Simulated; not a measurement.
# F6AgSn, PBE: a self-consistent calculation at fixed positions

Program: an electronic-structure code (development build), plane waves with its own PAW datasets. The cell is strained, with displaced atoms. It was generated, and needn't be a real material.

## Input

Lengths are in Å, energies in eV and positions fractional. Keys for the starting density, mixing and convergence are left out.

```yaml
crystal:
  lattice:
    - [5.437233, 0.052534, 0.020615]
    - [-2.595919, 4.581075, -0.065674]
    - [0.063654, -2.805974, 5.00925]
  atoms:
    - { symbol: F, position: [0.221625, 0.772387, 0.68018] }
    - { symbol: F, position: [0.712124, 0.12214, 0.263023] }
    - { symbol: F, position: [0.564472, 0.484332, 0.64271] }
    - { symbol: F, position: [0.420911, 0.538427, 0.262693] }
    - { symbol: F, position: [0.866089, 0.120791, 0.72778] }
    - { symbol: F, position: [0.190549, 0.910987, 0.284564] }
    - { symbol: Ag, position: [0.018414, 0.918125, 0.981682] }
    - { symbol: Sn, position: [0.530616, 0.025403, 0.505308] }
kpoints:
  mp_grid: { grid: [4, 5, 4], shift: [0.0, 0.0, 0.0] }
magnetization:
  spin_polarized: false
scf:
  occupations: { method: fermi_dirac }
  lower_state_search: "off"
hamiltonian:
  pseudopotentials: { kind: paw }
  xc: pbe
basis:
  ecutwfc: 420
```

## Result

- Free energy: -18461.9386 eV per cell, -2307.7423 eV per atom (its zero depends on the PAW datasets)
- Energy extrapolated to zero smearing: -18461.8433 eV per cell
- Valence electrons: 75
- k-points at the start of the run: 42
- Spin: not polarised

Electrons near each atom are the smooth valence density's integral over a sphere (radii in Å: F 0.96, Ag 1.40, Sn 1.40). The spheres may overlap, only waves up to 11 Å⁻¹ are summed, and the values aren't ionic charges.

| Atom | Electrons |
|---|---|
| F 1 | 6.65 |
| F 2 | 6.78 |
| F 3 | 6.63 |
| F 4 | 6.66 |
| F 5 | 6.69 |
| F 6 | 6.77 |
| Ag 7 | 17.78 |
| Sn 8 | 12.98 |

Long-wave Fourier components of the smooth valence density, as its integral over the cell times exp(-iG·r), in electrons:

| h k l | d, Å | Re | Im |
|---|---|---|---|
| 0 0 1 | 4.975 | -5.09 | 0.21 |
| 1 0 0 | 4.593 | -0.09 | -1.57 |
| 1 -1 0 | 4.394 | -0.27 | -5.85 |
| 0 1 -1 | 4.348 | 6.30 | 8.22 |
| 0 1 0 | 3.991 | 25.0 | 7.38 |
| 1 -1 1 | 3.932 | 21.1 | -4.74 |
| 1 0 -1 | 3.921 | 29.6 | -8.76 |
| 1 0 1 | 3.007 | 19.5 | 4.12 |
| 1 -1 -1 | 2.890 | 16.7 | -6.52 |
| 0 1 -2 | 2.842 | 11.8 | -2.42 |
| 2 -1 0 | 2.716 | -2.20 | -8.43 |
| 1 1 -1 | 2.712 | 7.34 | -0.04 |
| 1 -2 1 | 2.632 | -0.27 | -9.84 |
| 0 1 1 | 2.552 | 3.12 | 3.73 |

This state isn't known to be the ground state.
